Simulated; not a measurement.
# V4O8W2, r2SCAN: a self-consistent calculation at fixed positions

Program: an electronic-structure code (development build), plane waves with its own PAW datasets. The cell is a known structure type with other elements put in, at an estimated volume. It was generated, and needn't be a real material.

## Input

Lengths are in Å, energies in eV and positions fractional. Keys for the starting density, mixing and convergence are left out.

```yaml
crystal:
  lattice:
    - [0.0, 4.15514843, 4.15514843]
    - [4.15514843, 0.0, 4.15514843]
    - [4.15514843, 4.15514843, 0.0]
  atoms:
    - { symbol: V, position: [0.5, 0.5, 0.5] }
    - { symbol: V, position: [0.0, 0.5, 0.5] }
    - { symbol: V, position: [0.5, 0.5, 0.0] }
    - { symbol: V, position: [0.5, 0.0, 0.5] }
    - { symbol: O, position: [0.26147, 0.26147, 0.26147] }
    - { symbol: O, position: [0.28441, 0.73853, 0.73853] }
    - { symbol: O, position: [0.26147, 0.26147, 0.71559] }
    - { symbol: O, position: [0.73853, 0.28441, 0.73853] }
    - { symbol: O, position: [0.71559, 0.26147, 0.26147] }
    - { symbol: O, position: [0.73853, 0.73853, 0.73853] }
    - { symbol: O, position: [0.26147, 0.71559, 0.26147] }
    - { symbol: O, position: [0.73853, 0.73853, 0.28441] }
    - { symbol: W, position: [0.125, 0.125, 0.125] }
    - { symbol: W, position: [0.875, 0.875, 0.875] }
kpoints:
  mp_grid: { grid: [4, 4, 4], shift: [0.0, 0.0, 0.0] }
magnetization:
  spin_polarized: false
scf:
  occupations: { method: fermi_dirac }
  lower_state_search: "off"
hamiltonian:
  pseudopotentials: { kind: paw }
  xc: r2scan
basis:
  ecutwfc: 500
```

## Result

- Free energy: -37012.2839 eV per cell, -2643.7346 eV per atom (its zero depends on the PAW datasets)
- Energy extrapolated to zero smearing: -37012.0170 eV per cell
- Valence electrons: 128
- k-points at the start of the run: 8
- Spin: not polarised

Electrons near each atom are the smooth valence density's integral over a sphere (radii in Å: V 1.40, O 0.95, W 1.40). The spheres may overlap, only waves up to 11 Å⁻¹ are summed, and the values aren't ionic charges.

| Atom | Electrons |
|---|---|
| V 1 | 13.17 |
| V 2 | 13.17 |
| V 3 | 13.17 |
| V 4 | 13.17 |
| O 5 | 5.88 |
| O 6 | 5.88 |
| O 7 | 5.88 |
| O 8 | 5.88 |
| O 9 | 5.88 |
| O 10 | 5.88 |
| O 11 | 5.88 |
| O 12 | 5.88 |
| W 13 | 12.96 |
| W 14 | 12.96 |

Long-wave Fourier components of the smooth valence density, as its integral over the cell times exp(-iG·r), in electrons:

| h k l | d, Å | Re | Im |
|---|---|---|---|
| 0 0 1 | 4.798 | -11.0 | 0.00 |
| 0 1 0 | 4.798 | -11.0 | 0.00 |
| 1 0 0 | 4.798 | -11.0 | 0.00 |
| 1 1 1 | 4.798 | 11.0 | 0.00 |
| 0 1 -1 | 2.938 | 15.0 | 0.00 |
| 1 0 -1 | 2.938 | 15.0 | 0.00 |
| 1 1 2 | 2.938 | -15.0 | 0.00 |
| 1 2 1 | 2.938 | -15.0 | 0.00 |
| 1 -1 0 | 2.938 | 15.0 | 0.00 |
| 2 1 1 | 2.938 | -15.0 | 0.00 |
| 0 1 2 | 2.506 | -21.7 | 0.00 |
| 0 2 1 | 2.506 | -21.7 | 0.00 |
| 1 0 2 | 2.506 | -21.7 | 0.00 |
| 1 2 2 | 2.506 | -21.7 | 0.00 |

This state isn't known to be the ground state.
